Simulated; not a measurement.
# CoV2O6Cd, a composed functional: a self-consistent calculation at fixed positions

Program: an electronic-structure code (development build), plane waves with its own PAW datasets. The cell is a crystal's, with a point defect. It was generated, and needn't be a real material.

## Input

Lengths are in Å, energies in eV and positions fractional. Keys for the starting density, mixing and convergence are left out.

```yaml
crystal:
  lattice:
    - [-0.046164, 3.950267, 0.009615]
    - [5.042165, -2.036036, -0.00253]
    - [2.636454, -0.04892, -6.608798]
  atoms:
    - { symbol: Co, position: [0.993878, 0.997726, 0.000206] }
    - { symbol: V, position: [0.802976, 0.614102, 0.66528] }
    - { symbol: V, position: [0.192944, 0.389711, 0.34201] }
    - { symbol: O, position: [0.679696, 0.301278, 0.896693] }
    - { symbol: O, position: [0.374614, 0.703726, 0.100257] }
    - { symbol: O, position: [0.970332, 0.935512, 0.718313] }
    - { symbol: O, position: [0.047874, 0.072114, 0.282311] }
    - { symbol: O, position: [0.707132, 0.377731, 0.443266] }
    - { symbol: O, position: [0.311939, 0.59206, 0.561971] }
    - { symbol: Cd, position: [0.23856, 0.516329, 0.947824] }
kpoints:
  mp_grid: { grid: [5, 4, 3], shift: [0.5, 0.0, 0.5] }
magnetization:
  spin_polarized: false
scf:
  occupations: { method: fermi_dirac, width: 0.0813 }
  lower_state_search: "off"
hamiltonian:
  pseudopotentials: { kind: paw }
  xc: { exchange: { pbe: 0.52, rpw86: 0.48 }, correlation: pbesol }
total_charge: 1
basis:
  ecutwfc: 420
```

## Result

- Free energy: -22716.8086 eV per cell, -2271.6809 eV per atom (its zero depends on the PAW datasets)
- Energy extrapolated to zero smearing: -22716.7000 eV per cell
- Valence electrons: 98
- k-points at the start of the run: 31
- Spin: not polarised

Electrons near each atom are the smooth valence density's integral over a sphere (radii in Å: Co 1.39, V 1.40, O 0.95, Cd 1.40). The spheres may overlap, only waves up to 11 Å⁻¹ are summed, and the values aren't ionic charges.

| Atom | Electrons |
|---|---|
| Co 1 | 16.02 |
| V 2 | 12.83 |
| V 3 | 12.71 |
| O 4 | 5.58 |
| O 5 | 5.85 |
| O 6 | 5.53 |
| O 7 | 5.52 |
| O 8 | 5.49 |
| O 9 | 5.52 |
| Cd 10 | 19.68 |

Long-wave Fourier components of the smooth valence density, as its integral over the cell times exp(-iG·r), in electrons:

| h k l | d, Å | Re | Im |
|---|---|---|---|
| 0 0 1 | 6.610 | 16.9 | 6.32 |
| 0 1 1 | 4.720 | -2.06 | -2.91 |
| 0 1 0 | 4.662 | -19.2 | 1.05 |
| 1 -1 0 | 3.663 | 17.8 | 16.4 |
| 1 0 0 | 3.610 | 21.4 | -13.6 |
| 1 -1 -1 | 3.430 | -8.21 | 14.6 |
| 1 0 1 | 3.371 | -5.15 | -11.4 |
| 0 1 2 | 3.342 | 16.9 | -8.21 |
| 0 0 2 | 3.305 | 17.4 | 8.84 |
| 0 1 -1 | 3.281 | 19.8 | 7.44 |
| 1 -1 1 | 3.018 | 15.7 | 12.3 |
| 1 0 -1 | 2.998 | 19.6 | -12.3 |
| 1 -1 -2 | 2.660 | 6.09 | 14.4 |
| 1 0 2 | 2.626 | 8.88 | -6.78 |

This state isn't known to be the ground state.
